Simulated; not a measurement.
# HgSbF6, a composed functional: a self-consistent calculation at fixed positions

Program: an electronic-structure code (development build), plane waves with its own PAW datasets. The cell is a known structure type with other elements put in, then strained and with its atoms displaced. It was generated, and needn't be a real material.

## Input

Lengths are in Å, energies in eV and positions fractional. Keys for the starting density, mixing and convergence are left out.

```yaml
crystal:
  lattice:
    - [0.03401, 6.001438, 0.085912]
    - [6.094984, 0.03401, -0.014427]
    - [3.075503, 2.952183, -4.662548]
  atoms:
    - { symbol: Hg, position: [0.99631, 0.000824, 0.002351] }
    - { symbol: Sb, position: [0.497772, 0.492546, 0.00633] }
    - { symbol: F, position: [0.238251, 0.249737, 0.000435] }
    - { symbol: F, position: [0.247685, 0.751537, 0.999726] }
    - { symbol: F, position: [0.765209, 0.766286, 0.998604] }
    - { symbol: F, position: [0.759865, 0.249019, 0.993265] }
    - { symbol: F, position: [0.217566, 0.217783, 0.566618] }
    - { symbol: F, position: [0.794396, 0.78453, 0.431615] }
kpoints:
  mp_grid: { grid: [4, 4, 4], shift: [0.5, 0.0, 0.5] }
magnetization:
  spin_polarized: false
scf:
  occupations: { method: methfessel_paxton, width: 0.1469 }
  lower_state_search: "off"
hamiltonian:
  pseudopotentials: { kind: paw }
  xc: { exchange: { pbe: 0.19, b88: 0.81 }, correlation: lyp }
basis:
  ecutwfc: 420
```

## Result

- Free energy: -25189.1115 eV per cell, -3148.6389 eV per atom (its zero depends on the PAW datasets)
- Energy extrapolated to zero smearing: -25189.1122 eV per cell
- Valence electrons: 77
- k-points at the start of the run: 32
- Spin: not polarised

Electrons near each atom are the smooth valence density's integral over a sphere (radii in Å: Hg 1.40, Sb 1.40, F 0.96). The spheres may overlap, only waves up to 11 Å⁻¹ are summed, and the values aren't ionic charges.

| Atom | Electrons |
|---|---|
| Hg 1 | 18.86 |
| Sb 2 | 12.60 |
| F 3 | 6.68 |
| F 4 | 6.68 |
| F 5 | 6.69 |
| F 6 | 6.70 |
| F 7 | 6.64 |
| F 8 | 6.65 |

Long-wave Fourier components of the smooth valence density, as its integral over the cell times exp(-iG·r), in electrons:

| h k l | d, Å | Re | Im |
|---|---|---|---|
| 0 1 1 | 5.124 | 8.52 | -0.41 |
| 1 0 0 | 5.122 | 9.51 | 0.08 |
| 0 1 0 | 5.101 | 8.28 | -0.65 |
| 1 0 1 | 4.992 | 8.36 | 0.34 |
| 0 0 1 | 4.697 | 40.9 | -0.42 |
| 1 1 1 | 4.300 | 38.7 | 0.45 |
| 1 -1 0 | 4.251 | 38.4 | 0.47 |
| 1 1 0 | 3.198 | 12.0 | 1.64 |
| 1 -1 -1 | 3.189 | 11.8 | 1.90 |
| 1 1 2 | 3.145 | 11.5 | 0.84 |
| 1 -1 1 | 3.116 | 11.3 | 0.24 |
| 0 2 1 | 3.047 | 10.3 | 0.92 |
| 2 0 1 | 3.000 | 10.2 | 0.00 |
| 1 0 -1 | 2.809 | -1.57 | 0.25 |

This state isn't known to be the ground state.
